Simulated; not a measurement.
# ScH2O2, a composed functional: a self-consistent calculation at fixed positions

Program: an electronic-structure code (development build), plane waves with its own PAW datasets. The cell is a known structure type with other elements put in, then strained and with its atoms displaced. It was generated, and needn't be a real material.

## Input

Lengths are in Å, energies in eV and positions fractional. Keys for the starting density, mixing and convergence are left out.

```yaml
crystal:
  lattice:
    - [1.748655, 2.896917, -0.048647]
    - [-1.735211, 2.889155, -0.004696]
    - [-0.060239, -0.04221, 4.833642]
  atoms:
    - { symbol: Sc, position: [0.008633, 0.987693, 0.003565] }
    - { symbol: H, position: [0.323792, 0.346222, 0.437864] }
    - { symbol: H, position: [0.669786, 0.65873, 0.571002] }
    - { symbol: O, position: [0.337313, 0.329881, 0.231634] }
    - { symbol: O, position: [0.656304, 0.672949, 0.761438] }
kpoints:
  mp_grid: { grid: [6, 6, 4], shift: [0.0, 0.0, 0.5] }
magnetization:
  spin_polarized: false
scf:
  occupations: { method: methfessel_paxton, width: 0.0112 }
  lower_state_search: "off"
hamiltonian:
  pseudopotentials: { kind: paw }
  xc: { exchange: { pbe: 0.31, rpw86: 0.69 }, correlation: lda }
basis:
  ecutwfc: 420
```

## Result

- Free energy: -3366.9588 eV per cell, -673.3918 eV per atom (its zero depends on the PAW datasets)
- Energy extrapolated to zero smearing: -3366.9588 eV per cell
- Valence electrons: 25
- k-points at the start of the run: 72
- Spin: not polarised

Electrons near each atom are the smooth valence density's integral over a sphere (radii in Å: Sc 1.40, H 0.66, O 0.95). The spheres may overlap, only waves up to 11 Å⁻¹ are summed, and the values aren't ionic charges.

| Atom | Electrons |
|---|---|
| Sc 1 | 9.69 |
| H 2 | 0.98 |
| H 3 | 1.19 |
| O 4 | 5.87 |
| O 5 | 5.93 |

Long-wave Fourier components of the smooth valence density, as its integral over the cell times exp(-iG·r), in electrons:

| h k l | d, Å | Re | Im |
|---|---|---|---|
| 0 0 1 | 4.832 | 8.18 | -0.11 |
| 1 0 0 | 2.990 | 1.03 | -0.45 |
| 0 1 0 | 2.978 | 1.51 | 0.55 |
| 1 1 0 | 2.893 | 1.42 | 0.08 |
| 1 0 -1 | 2.578 | 12.8 | -0.15 |
| 0 1 1 | 2.549 | -1.79 | 0.20 |
| 0 1 -1 | 2.522 | 12.9 | 0.35 |
| 1 0 1 | 2.508 | -1.58 | -0.73 |
| 1 1 -1 | 2.502 | -1.78 | 0.34 |
| 1 1 1 | 2.463 | 12.5 | 0.20 |
| 0 0 2 | 2.416 | -1.93 | -0.61 |
| 1 0 -2 | 1.908 | 7.21 | -0.18 |
| 0 1 2 | 1.888 | 5.70 | 0.17 |
| 1 1 -2 | 1.871 | 5.75 | 0.21 |

This state isn't known to be the ground state.
